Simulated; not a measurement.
# Ru2S2Cd, a composed functional: a self-consistent calculation at fixed positions

Program: an electronic-structure code (development build), plane waves with its own PAW datasets. The cell is a known structure type with other elements put in, then strained and with its atoms displaced. It was generated, and needn't be a real material.

## Input

Lengths are in Å, energies in eV and positions fractional. Keys for the starting density, mixing and convergence are left out.

```yaml
crystal:
  lattice:
    - [0.176566, 3.788866, 0.089112]
    - [3.691165, 0.176566, 0.040292]
    - [1.866021, 1.832668, -6.502856]
  atoms:
    - { symbol: Ru, position: [0.761817, 0.272002, 0.497478] }
    - { symbol: Ru, position: [0.236247, 0.744486, 0.521369] }
    - { symbol: S, position: [0.374055, 0.327551, 0.264835] }
    - { symbol: S, position: [0.64123, 0.607926, 0.752057] }
    - { symbol: Cd, position: [0.005821, 0.009931, 0.997938] }
kpoints:
  mp_grid: { grid: [5, 5, 3], shift: [0.5, 0.5, 0.0] }
magnetization:
  spin_polarized: false
scf:
  occupations: { method: gaussian, width: 0.0109 }
  lower_state_search: "off"
hamiltonian:
  pseudopotentials: { kind: paw }
  xc: { exchange: r2scan, correlation: pbe }
basis:
  ecutwfc: 500
```

## Result

- Free energy: -21859.0245 eV per cell, -4371.8049 eV per atom (its zero depends on the PAW datasets)
- Energy extrapolated to zero smearing: -21859.0243 eV per cell
- Valence electrons: 64
- k-points at the start of the run: 38
- Spin: not polarised

Electrons near each atom are the smooth valence density's integral over a sphere (radii in Å: Ru 1.40, S 1.32, Cd 1.40). The spheres may overlap, only waves up to 11 Å⁻¹ are summed, and the values aren't ionic charges.

| Atom | Electrons |
|---|---|
| Ru 1 | 15.34 |
| Ru 2 | 15.34 |
| S 3 | 5.44 |
| S 4 | 5.48 |
| Cd 5 | 18.53 |

Long-wave Fourier components of the smooth valence density, as its integral over the cell times exp(-iG·r), in electrons:

| h k l | d, Å | Re | Im |
|---|---|---|---|
| 0 0 1 | 6.561 | -10.6 | 1.93 |
| 1 0 0 | 3.670 | 12.3 | -0.32 |
| 1 0 1 | 3.584 | 10.0 | 0.14 |
| 0 1 0 | 3.559 | 8.82 | -1.66 |
| 0 1 1 | 3.526 | 10.2 | -1.48 |
| 0 0 2 | 3.281 | 28.8 | -1.45 |
| 1 0 -1 | 2.923 | 14.0 | -0.83 |
| 0 1 -1 | 2.841 | 19.4 | -0.06 |
| 1 0 2 | 2.796 | 14.8 | -0.49 |
| 0 1 2 | 2.791 | 17.0 | -0.40 |
| 1 1 1 | 2.767 | -0.63 | 1.24 |
| 1 1 0 | 2.593 | 27.9 | -2.05 |
| 1 -1 0 | 2.519 | -0.79 | -1.54 |
| 1 1 2 | 2.508 | 27.8 | -3.49 |

This state isn't known to be the ground state.
